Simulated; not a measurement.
# NaBeH3, r2SCAN0: a self-consistent calculation at fixed positions

Program: an electronic-structure code (development build), plane waves with its own PAW datasets. The cell is strained, with displaced atoms. It was generated, and needn't be a real material.

## Input

Lengths are in Å, energies in eV and positions fractional. Keys for the starting density, mixing and convergence are left out.

```yaml
crystal:
  lattice:
    - [3.320001, -0.002577, 0.004197]
    - [-0.002577, 3.289284, -0.001059]
    - [0.004197, -0.001059, 3.307983]
  atoms:
    - { symbol: Na, position: [0.489161, 0.51014, 0.500777] }
    - { symbol: Be, position: [0.997779, 0.997242, 0.97447] }
    - { symbol: H, position: [0.998323, 0.995765, 0.51581] }
    - { symbol: H, position: [0.507664, 0.013493, 0.036337] }
    - { symbol: H, position: [0.011141, 0.511881, 0.992745] }
kpoints:
  mp_grid: { grid: [3, 4, 3], shift: [0, 0, 0] }
magnetization:
  spin_polarized: false
scf:
  occupations: { method: fermi_dirac }
hamiltonian:
  pseudopotentials: { kind: paw }
  xc: r2scan0
basis:
  ecutwfc: 500
```

## Result

The hybrid ran on the mesh above. Its free energy and density were then corrected to a 5×6×5 mesh, by adding the change that an r2SCAN run showed between the two meshes.

- Free energy: -1630.0573 eV per cell, -326.0115 eV per atom (its zero depends on the PAW datasets)
- Valence electrons: 14
- k-points at the start of the run: 19
- Spin: not polarised

Electrons near each atom are the smooth valence density's integral over a sphere (radii in Å: Na 1.40, Be 1.31, H 0.66). The spheres may overlap, only waves up to 11 Å⁻¹ are summed, and the values aren't ionic charges.

| Atom | Electrons |
|---|---|
| Na 1 | 8.44 |
| Be 2 | 2.14 |
| H 3 | 0.73 |
| H 4 | 0.72 |
| H 5 | 0.72 |

Long-wave Fourier components of the smooth valence density, as its integral over the cell times exp(-iG·r), in electrons:

| h k l | d, Å | Re | Im |
|---|---|---|---|
| 1 0 0 | 3.320 | -5.45 | -0.47 |
| 0 0 1 | 3.308 | -5.49 | 0.11 |
| 0 1 0 | 3.289 | -5.45 | 0.48 |
| 1 0 1 | 2.346 | 5.47 | 0.67 |
| 1 0 -1 | 2.340 | 5.44 | 0.12 |
| 1 -1 0 | 2.338 | 5.40 | 0.74 |
| 1 1 0 | 2.335 | 5.46 | 0.25 |
| 0 1 -1 | 2.333 | 5.42 | -0.32 |
| 0 1 1 | 2.332 | 5.39 | -0.43 |
| 1 -1 1 | 1.911 | -6.51 | -0.51 |
| 1 1 1 | 1.909 | -6.53 | 0.30 |
| 1 -1 -1 | 1.907 | -6.50 | -0.88 |
| 1 1 -1 | 1.906 | -6.54 | -0.08 |
| 2 0 0 | 1.660 | 5.52 | 0.53 |

This state isn't known to be the ground state.
